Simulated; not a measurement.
# Co3S2Sn2, PBEsol: a self-consistent calculation at fixed positions

Program: an electronic-structure code (development build), plane waves with its own PAW datasets. The cell is disordered. It was generated, and needn't be a real material.

## Input

Lengths are in Å, energies in eV and positions fractional. Keys for the starting density, mixing and convergence are left out.

```yaml
crystal:
  lattice:
    - [5.120082, -0.384761, -0.370083]
    - [-0.903047, 4.499158, -0.745153]
    - [0.697287, 1.713822, 4.503773]
  atoms:
    - { symbol: Co, position: [0.514216, 0.00169, 0.215669] }
    - { symbol: Co, position: [0.374965, 0.45278, 0.959483] }
    - { symbol: Co, position: [0.076001, 0.296713, 0.5443] }
    - { symbol: S, position: [0.074673, 0.808407, 0.479571] }
    - { symbol: S, position: [0.432576, 0.970734, 0.731912] }
    - { symbol: Sn, position: [0.887666, 0.504831, 0.962139] }
    - { symbol: Sn, position: [0.607459, 0.492198, 0.453226] }
kpoints:
  mp_grid: { grid: [4, 4, 4], shift: [0.5, 0.5, 0.5] }
magnetization:
  spin_polarized: false
scf:
  occupations: { method: fermi_dirac, width: 0.0645 }
  lower_state_search: "off"
hamiltonian:
  pseudopotentials: { kind: paw }
  xc: pbesol
total_charge: -1
basis:
  ecutwfc: 420
```

## Result

- Free energy: -28930.9133 eV per cell, -4132.9876 eV per atom (its zero depends on the PAW datasets)
- Energy extrapolated to zero smearing: -28930.8651 eV per cell
- Valence electrons: 92
- k-points at the start of the run: 32
- Spin: not polarised

Electrons near each atom are the smooth valence density's integral over a sphere (radii in Å: Co 1.39, S 1.32, Sn 1.40). The spheres may overlap, only waves up to 11 Å⁻¹ are summed, and the values aren't ionic charges.

| Atom | Electrons |
|---|---|
| Co 1 | 16.79 |
| Co 2 | 16.84 |
| Co 3 | 16.78 |
| S 4 | 5.66 |
| S 5 | 5.54 |
| Sn 6 | 12.63 |
| Sn 7 | 12.73 |

Long-wave Fourier components of the smooth valence density, as its integral over the cell times exp(-iG·r), in electrons:

| h k l | d, Å | Re | Im |
|---|---|---|---|
| 1 0 0 | 4.956 | -12.6 | -5.87 |
| 0 0 1 | 4.780 | -1.22 | -3.63 |
| 0 1 0 | 4.420 | -19.3 | -14.2 |
| 1 -1 0 | 3.846 | -2.74 | 4.15 |
| 1 0 1 | 3.618 | -5.90 | 13.6 |
| 0 1 1 | 3.590 | -3.55 | -7.96 |
| 1 0 -1 | 3.287 | -18.8 | -15.5 |
| 1 -1 -1 | 3.130 | -1.46 | -13.7 |
| 0 1 -1 | 2.984 | -10.5 | 19.8 |
| 1 1 0 | 2.934 | -15.2 | -6.03 |
| 1 -1 1 | 2.879 | -8.91 | 6.46 |
| 1 1 1 | 2.727 | 0.27 | 22.7 |
| 2 0 0 | 2.478 | 22.4 | -0.04 |
| 2 -1 0 | 2.459 | 13.1 | -4.08 |

This state isn't known to be the ground state.
